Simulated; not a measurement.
# B2Ba2, PBE with spin-orbit coupling: a self-consistent calculation at fixed positions

Program: an electronic-structure code (development build), plane waves with its own PAW datasets. The cell is a known structure type with other elements put in, then strained and with its atoms displaced. It was generated, and needn't be a real material.

## Input

Lengths are in Å, energies in eV and positions fractional. Keys for the starting density, mixing and convergence are left out.

```yaml
crystal:
  lattice:
    - [4.543184, -0.013316, 0.007548]
    - [2.287443, -5.426251, 0.003569]
    - [-0.006127, -0.00014, -3.680609]
  atoms:
    - { symbol: B, position: [0.588411, 0.875418, 0.257672] }
    - { symbol: B, position: [0.42301, 0.099745, 0.729423] }
    - { symbol: Ba, position: [0.892232, 0.275607, 0.268297] }
    - { symbol: Ba, position: [0.122914, 0.722437, 0.725343] }
kpoints:
  mp_grid: { grid: [4, 4, 5], shift: [0.0, 0.0, 0.0] }
magnetization:
  noncollinear: true
  spin_orbit: true
scf:
  occupations: { method: fermi_dirac, width: 0.0353 }
hamiltonian:
  pseudopotentials: { kind: paw_fr }
  xc: pbe
basis:
  ecutwfc: 420
```

## Result

- Free energy: -12217.5250 eV per cell, -3054.3813 eV per atom (its zero depends on the PAW datasets)
- Energy extrapolated to zero smearing: -12217.5166 eV per cell
- Valence electrons: 26
- k-points at the start of the run: 42
- Spin: spinor wavefunctions, with every site's spin moment under 0.01 μB

Electrons near each atom are the smooth valence density's integral over a sphere (radii in Å: B 1.15, Ba 1.40). The spheres may overlap, only waves up to 11 Å⁻¹ are summed, and the values aren't ionic charges.

| Atom | Electrons |
|---|---|
| B 1 | 2.40 |
| B 2 | 2.41 |
| Ba 3 | 7.49 |
| Ba 4 | 7.50 |

Long-wave Fourier components of the smooth valence density, as its integral over the cell times exp(-iG·r), in electrons:

| h k l | d, Å | Re | Im |
|---|---|---|---|
| 0 1 0 | 5.420 | 1.49 | 0.28 |
| 1 1 0 | 4.199 | 1.68 | -0.43 |
| 1 0 0 | 4.181 | 4.63 | -0.26 |
| 0 0 1 | 3.681 | -1.59 | -0.03 |
| 0 1 1 | 3.045 | -5.02 | 0.03 |
| 0 1 -1 | 3.045 | 4.96 | -0.18 |
| 1 2 0 | 2.836 | -7.07 | 0.01 |
| 1 -1 0 | 2.820 | -5.33 | 0.32 |
| 1 1 -1 | 2.772 | 5.18 | -0.27 |
| 1 0 -1 | 2.767 | -5.54 | 0.38 |
| 1 1 1 | 2.764 | -5.54 | 0.09 |
| 1 0 1 | 2.759 | 4.72 | -0.08 |
| 0 2 0 | 2.710 | -5.11 | -0.05 |
| 2 1 0 | 2.272 | 4.28 | -0.27 |

This state isn't known to be the ground state.
